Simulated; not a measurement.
# CeB6, a composed functional: a self-consistent calculation at fixed positions

Program: an electronic-structure code (development build), plane waves with its own PAW datasets. The cell matches entry 2103135 of the Crystallography Open Database, at 1.008 times its volume per atom.

## Input

Lengths are in Å, energies in eV and positions fractional. Keys for the starting density, mixing and convergence are left out.

```yaml
crystal:
  lattice:
    - [4.1496195, 0.0, 0.0]
    - [0.0, 4.1496195, 0.0]
    - [0.0, 0.0, 4.1496195]
  atoms:
    - { symbol: Ce, position: [0.5, 0.5, 0.5] }
    - { symbol: B, position: [0.0, 0.0, 0.2963] }
    - { symbol: B, position: [0.0, 0.0, 0.7037] }
    - { symbol: B, position: [0.2963, 0.0, 0.0] }
    - { symbol: B, position: [0.7037, 0.0, 0.0] }
    - { symbol: B, position: [0.0, 0.2963, 0.0] }
    - { symbol: B, position: [0.0, 0.7037, 0.0] }
kpoints:
  mp_grid: { grid: [4, 4, 4], shift: [0.0, 0.0, 0.0] }
magnetization:
  spin_polarized: false
scf:
  occupations: { method: fermi_dirac, width: 0.0415 }
  lower_state_search: standard
hamiltonian:
  pseudopotentials: { kind: paw }
  xc: { exchange: r2scan, correlation: pbesol }
basis:
  ecutwfc: 500
```

## Result

- Free energy: -7547.2985 eV per cell, -1078.1855 eV per atom (its zero depends on the PAW datasets)
- Energy extrapolated to zero smearing: -7547.2852 eV per cell
- Valence electrons: 30
- k-points at the start of the run: 10
- Spin: not polarised

Electrons near each atom are the smooth valence density's integral over a sphere (radii in Å: Ce 1.40, B 1.15). The spheres may overlap, only waves up to 11 Å⁻¹ are summed, and the values aren't ionic charges.

| Atom | Electrons |
|---|---|
| Ce 1 | 9.24 |
| B 2 | 3.65 |
| B 3 | 3.65 |
| B 4 | 3.65 |
| B 5 | 3.65 |
| B 6 | 3.65 |
| B 7 | 3.65 |

Long-wave Fourier components of the smooth valence density, as its integral over the cell times exp(-iG·r), in electrons:

| h k l | d, Å | Re | Im |
|---|---|---|---|
| 0 0 1 | 4.150 | 0.09 | 0.00 |
| 0 1 0 | 4.150 | 0.09 | 0.00 |
| 1 0 0 | 4.150 | 0.09 | 0.00 |
| 0 1 1 | 2.934 | 5.50 | 0.00 |
| 0 1 -1 | 2.934 | 5.50 | 0.00 |
| 1 0 1 | 2.934 | 5.50 | 0.00 |
| 1 0 -1 | 2.934 | 5.50 | 0.00 |
| 1 1 0 | 2.934 | 5.50 | 0.00 |
| 1 -1 0 | 2.934 | 5.50 | 0.00 |
| 1 1 1 | 2.396 | -4.52 | 0.00 |
| 1 1 -1 | 2.396 | -4.52 | 0.00 |
| 1 -1 1 | 2.396 | -4.52 | 0.00 |
| 1 -1 -1 | 2.396 | -4.52 | 0.00 |
| 0 0 2 | 2.075 | 3.22 | 0.00 |

This state isn't known to be the ground state.
